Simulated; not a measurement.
# Sc6Sn2Li2S2H2, r2SCAN: a self-consistent calculation at fixed positions

Program: an electronic-structure code (development build), plane waves with its own PAW datasets. The cell is a stack of two films. It was generated, and needn't be a real material.

## Input

Lengths are in Å, energies in eV and positions fractional. Keys for the starting density, mixing and convergence are left out.

```yaml
crystal:
  lattice:
    - [6.113025, 0.075068, -0.142412]
    - [-0.054432, -4.630509, 0.068004]
    - [-0.233282, -0.15363, 9.919603]
  atoms:
    - { symbol: Sc, position: [0.640835, 0.997288, 0.430194] }
    - { symbol: Sc, position: [0.659625, 0.496327, 0.202696] }
    - { symbol: Sc, position: [0.889412, 0.992865, 0.095873] }
    - { symbol: Sc, position: [0.137014, 0.521332, 0.213696] }
    - { symbol: Sc, position: [0.144743, 0.0446, 0.433078] }
    - { symbol: Sc, position: [0.892046, 0.487844, 0.533081] }
    - { symbol: Sn, position: [0.389346, 0.000836, 0.104004] }
    - { symbol: Sn, position: [0.386738, 0.495928, 0.546746] }
    - { symbol: Li, position: [0.361844, 0.780092, 0.881617] }
    - { symbol: Li, position: [0.8737, 0.794876, 0.879465] }
    - { symbol: S, position: [0.073113, 0.306337, 0.850052] }
    - { symbol: S, position: [0.597337, 0.860806, 0.721366] }
    - { symbol: H, position: [0.600066, 0.440208, 0.691594] }
    - { symbol: H, position: [0.061787, 0.326679, 0.746513] }
kpoints:
  mp_grid: { grid: [3, 4, 2], shift: [0.5, 0.0, 0.0] }
magnetization:
  spin_polarized: false
scf:
  occupations: { method: gaussian, width: 0.1253 }
  lower_state_search: "off"
hamiltonian:
  pseudopotentials: { kind: paw }
  xc: r2scan
basis:
  ecutwfc: 500
```

## Result

- Free energy: -27172.4178 eV per cell, -1940.8870 eV per atom (its zero depends on the PAW datasets)
- Energy extrapolated to zero smearing: -27172.3715 eV per cell
- Valence electrons: 114
- k-points at the start of the run: 14
- Spin: not polarised

Electrons near each atom are the smooth valence density's integral over a sphere (radii in Å: Sc 1.40, Sn 1.40, Li 1.40, S 1.32, H 0.66). The spheres may overlap, only waves up to 11 Å⁻¹ are summed, and the values aren't ionic charges.

| Atom | Electrons |
|---|---|
| Sc 1 | 9.52 |
| Sc 2 | 9.53 |
| Sc 3 | 9.57 |
| Sc 4 | 9.53 |
| Sc 5 | 9.57 |
| Sc 6 | 9.53 |
| Sn 7 | 12.47 |
| Sn 8 | 12.45 |
| Li 9 | 2.86 |
| Li 10 | 2.85 |
| S 11 | 5.81 |
| S 12 | 5.31 |
| H 13 | 0.58 |
| H 14 | 1.18 |

Long-wave Fourier components of the smooth valence density, as its integral over the cell times exp(-iG·r), in electrons:

| h k l | d, Å | Re | Im |
|---|---|---|---|
| 0 0 1 | 9.908 | -11.1 | -20.8 |
| 1 0 0 | 6.107 | -2.47 | -2.32 |
| 1 0 -1 | 5.310 | 4.11 | 0.25 |
| 1 0 1 | 5.095 | 2.88 | -1.41 |
| 0 0 2 | 4.954 | 12.8 | -17.2 |
| 0 1 0 | 4.628 | 1.01 | 0.78 |
| 0 1 1 | 4.241 | 12.4 | -1.83 |
| 0 1 -1 | 4.147 | 15.2 | 9.23 |
| 1 0 -2 | 3.938 | -0.64 | -11.5 |
| 1 0 2 | 3.763 | 0.04 | 5.19 |
| 1 -1 0 | 3.730 | -0.04 | 7.41 |
| 1 1 0 | 3.648 | -7.73 | -4.62 |
| 1 -1 -1 | 3.552 | 5.34 | -7.01 |
| 1 -1 1 | 3.433 | -12.1 | 0.09 |

This state isn't known to be the ground state.
